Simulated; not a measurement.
# Rb2O2, r2SCAN: a self-consistent calculation at fixed positions

Program: an electronic-structure code (development build), plane waves with its own PAW datasets. The cell is disordered. It was generated, and needn't be a real material.

## Input

Lengths are in Å, energies in eV and positions fractional. Keys for the starting density, mixing and convergence are left out.

```yaml
crystal:
  lattice:
    - [4.714392, 0.45367, 0.005013]
    - [0.116102, 4.687546, -0.06059]
    - [-0.080762, -1.550245, 4.483809]
  atoms:
    - { symbol: Rb, position: [0.471289, 0.516506, 0.316047] }
    - { symbol: Rb, position: [0.986299, 0.216707, 0.744663] }
    - { symbol: O, position: [0.189391, 0.012486, 0.185669] }
    - { symbol: O, position: [0.493845, 0.088672, 0.546561] }
kpoints:
  mp_grid: { grid: [4, 4, 4], shift: [0.0, 0.5, 0.0] }
magnetization:
  spin_polarized: false
scf:
  occupations: { method: cold, width: 0.0101 }
  lower_state_search: "off"
hamiltonian:
  pseudopotentials: { kind: paw }
  xc: r2scan
basis:
  ecutwfc: 500
```

## Result

- Free energy: -7690.0201 eV per cell, -1922.5050 eV per atom (its zero depends on the PAW datasets)
- Energy extrapolated to zero smearing: -7690.0201 eV per cell
- Valence electrons: 30
- k-points at the start of the run: 32
- Spin: not polarised

Electrons near each atom are the smooth valence density's integral over a sphere (radii in Å: Rb 1.40, O 0.95). The spheres may overlap, only waves up to 11 Å⁻¹ are summed, and the values aren't ionic charges.

| Atom | Electrons |
|---|---|
| Rb 1 | 7.54 |
| Rb 2 | 7.54 |
| O 3 | 5.37 |
| O 4 | 5.43 |

Long-wave Fourier components of the smooth valence density, as the integral over the cell of the density times exp(-iG·r), in electrons:

| h k l | d, Å | Re | Im |
|---|---|---|---|
| 1 0 0 | 4.702 | -3.49 | -5.94 |
| 0 0 1 | 4.463 | -5.69 | -2.99 |
| 0 1 0 | 4.384 | 5.27 | -8.60 |
| 0 1 -1 | 3.839 | -6.31 | -0.20 |
| 1 1 0 | 3.400 | 3.51 | -6.50 |
| 1 0 -1 | 3.248 | 11.9 | -7.05 |
| 1 0 1 | 3.226 | 1.84 | 4.26 |
| 1 1 -1 | 3.136 | 2.54 | 1.29 |
| 1 -1 0 | 3.042 | 2.86 | -1.03 |
| 1 -1 1 | 2.834 | -3.05 | -5.61 |
| 0 1 1 | 2.706 | 3.93 | 3.22 |
| 1 1 1 | 2.413 | 1.56 | -7.13 |
| 2 0 0 | 2.351 | 6.40 | -0.78 |
| 0 1 -2 | 2.331 | 3.01 | 7.45 |

This state isn't known to be the ground state.
